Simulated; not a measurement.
# Li6Rh6Sn24, r2SCAN: a self-consistent calculation at fixed positions

Program: an electronic-structure code (development build), plane waves with its own PAW datasets. The cell is a slab in vacuum. It was generated, and needn't be a real material.

## Input

Lengths are in Å, energies in eV and positions fractional. Keys for the starting density, mixing and convergence are left out.

```yaml
crystal:
  lattice:
    - [6.999819, 0.0, 0.0]
    - [-2.531802, -5.722458, 0.0]
    - [0.0, 0.0, 28.36689]
  atoms:
    - { symbol: Li, position: [0.295374, 0.829307, 0.121429] }
    - { symbol: Li, position: [0.807594, 0.586219, 0.31987] }
    - { symbol: Li, position: [0.305282, 0.258918, 0.51354] }
    - { symbol: Li, position: [0.589948, 0.507054, 0.025464] }
    - { symbol: Li, position: [0.051892, 0.200981, 0.221486] }
    - { symbol: Li, position: [0.570626, 0.936766, 0.418314] }
    - { symbol: Rh, position: [0.917965, 0.655779, 0.074636] }
    - { symbol: Rh, position: [0.436879, 0.404236, 0.268218] }
    - { symbol: Rh, position: [0.934824, 0.152426, 0.460932] }
    - { symbol: Rh, position: [0.682868, 0.034421, 0.169361] }
    - { symbol: Rh, position: [0.213199, 0.777644, 0.367416] }
    - { symbol: Rh, position: [0.692069, 0.528615, 0.559623] }
    - { symbol: Sn, position: [0.6081, 0.636482, 0.117454] }
    - { symbol: Sn, position: [0.103701, 0.365026, 0.308405] }
    - { symbol: Sn, position: [0.571829, 0.116119, 0.510523] }
    - { symbol: Sn, position: [0.665323, 0.168396, 0.084229] }
    - { symbol: Sn, position: [0.139067, 0.916002, 0.277721] }
    - { symbol: Sn, position: [0.694142, 0.655069, 0.470716] }
    - { symbol: Sn, position: [0.434054, 0.239554, 0.179953] }
    - { symbol: Sn, position: [0.930014, 0.993782, 0.37377] }
    - { symbol: Sn, position: [0.431177, 0.730642, 0.566512] }
    - { symbol: Sn, position: [0.849856, 0.976112, 0.019566] }
    - { symbol: Sn, position: [0.333031, 0.701253, 0.216628] }
    - { symbol: Sn, position: [0.851575, 0.453786, 0.411266] }
    - { symbol: Sn, position: [0.276804, 0.970092, 0.024933] }
    - { symbol: Sn, position: [0.796718, 0.710771, 0.221244] }
    - { symbol: Sn, position: [0.282193, 0.480085, 0.42267] }
    - { symbol: Sn, position: [0.177747, 0.439337, 0.061852] }
    - { symbol: Sn, position: [0.690179, 0.18164, 0.260656] }
    - { symbol: Sn, position: [0.173278, 0.910621, 0.455449] }
    - { symbol: Sn, position: [0.913955, 0.48084, 0.158148] }
    - { symbol: Sn, position: [0.447739, 0.233957, 0.354285] }
    - { symbol: Sn, position: [0.939586, 0.965274, 0.556286] }
    - { symbol: Sn, position: [0.007309, 0.030825, 0.122046] }
    - { symbol: Sn, position: [0.519568, 0.789749, 0.326148] }
    - { symbol: Sn, position: [0.036415, 0.505659, 0.521226] }
kpoints:
  mp_grid: { grid: [3, 3, 1], shift: [0.0, 0.5, 0.0] }
magnetization:
  spin_polarized: false
scf:
  occupations: { method: fermi_dirac }
  lower_state_search: "off"
hamiltonian:
  pseudopotentials: { kind: paw }
  xc: r2scan
basis:
  ecutwfc: 500
```

## Result

- Free energy: -184650.9638 eV per cell, -5129.1934 eV per atom (its zero depends on the PAW datasets)
- Energy extrapolated to zero smearing: -184650.7514 eV per cell
- Valence electrons: 456
- k-points at the start of the run: 5
- Spin: not polarised

Electrons near each atom are the smooth valence density's integral over a sphere (radii in Å: Li 1.40, Rh 1.40, Sn 1.40). The spheres may overlap, only waves up to 11 Å⁻¹ are summed, and the values aren't ionic charges.

| Atom | Electrons |
|---|---|
| Li 1 | 2.96 |
| Li 2 | 3.01 |
| Li 3 | 3.07 |
| Li 4 | 2.72 |
| Li 5 | 3.04 |
| Li 6 | 3.08 |
| Rh 7 | 16.64 |
| Rh 8 | 16.58 |
| Rh 9 | 16.55 |
| Rh 10 | 16.63 |
| Rh 11 | 16.62 |
| Rh 12 | 16.35 |
| Sn 13 | 12.52 |
| Sn 14 | 12.45 |
| Sn 15 | 12.41 |
| Sn 16 | 12.46 |
| Sn 17 | 12.43 |
| Sn 18 | 12.44 |
| Sn 19 | 12.42 |
| Sn 20 | 12.40 |
| Sn 21 | 12.29 |
| Sn 22 | 12.29 |
| Sn 23 | 12.33 |
| Sn 24 | 12.49 |
| Sn 25 | 12.16 |
| Sn 26 | 12.45 |
| Sn 27 | 12.40 |
| Sn 28 | 12.28 |
| Sn 29 | 12.40 |
| Sn 30 | 12.42 |
| Sn 31 | 12.54 |
| Sn 32 | 12.39 |
| Sn 33 | 12.21 |
| Sn 34 | 12.47 |
| Sn 35 | 12.50 |
| Sn 36 | 12.36 |

Long-wave Fourier components of the smooth valence density, as its integral over the cell times exp(-iG·r), in electrons:

| h k l | d, Å | Re | Im |
|---|---|---|---|
| 0 0 1 | 28.367 | -69.2 | -226 |
| 0 0 2 | 14.183 | 53.7 | -35.9 |
| 0 0 3 | 9.456 | -42.8 | -34.6 |
| 0 0 4 | 7.092 | 17.5 | -50.3 |
| 1 0 0 | 6.401 | 13.8 | 24.9 |
| 1 0 1 | 6.244 | -0.38 | 11.9 |
| 1 0 -1 | 6.244 | 1.23 | 5.94 |
| 1 0 2 | 5.835 | 88.5 | 24.9 |
| 1 0 -2 | 5.835 | -9.40 | 12.3 |
| 0 1 0 | 5.723 | 5.15 | 15.5 |
| 0 0 5 | 5.673 | -11.3 | 1.86 |
| 0 1 1 | 5.609 | 10.9 | -8.88 |
| 0 1 -1 | 5.609 | 21.1 | -2.55 |
| 1 -1 0 | 5.517 | 5.39 | -4.23 |

This state isn't known to be the ground state.
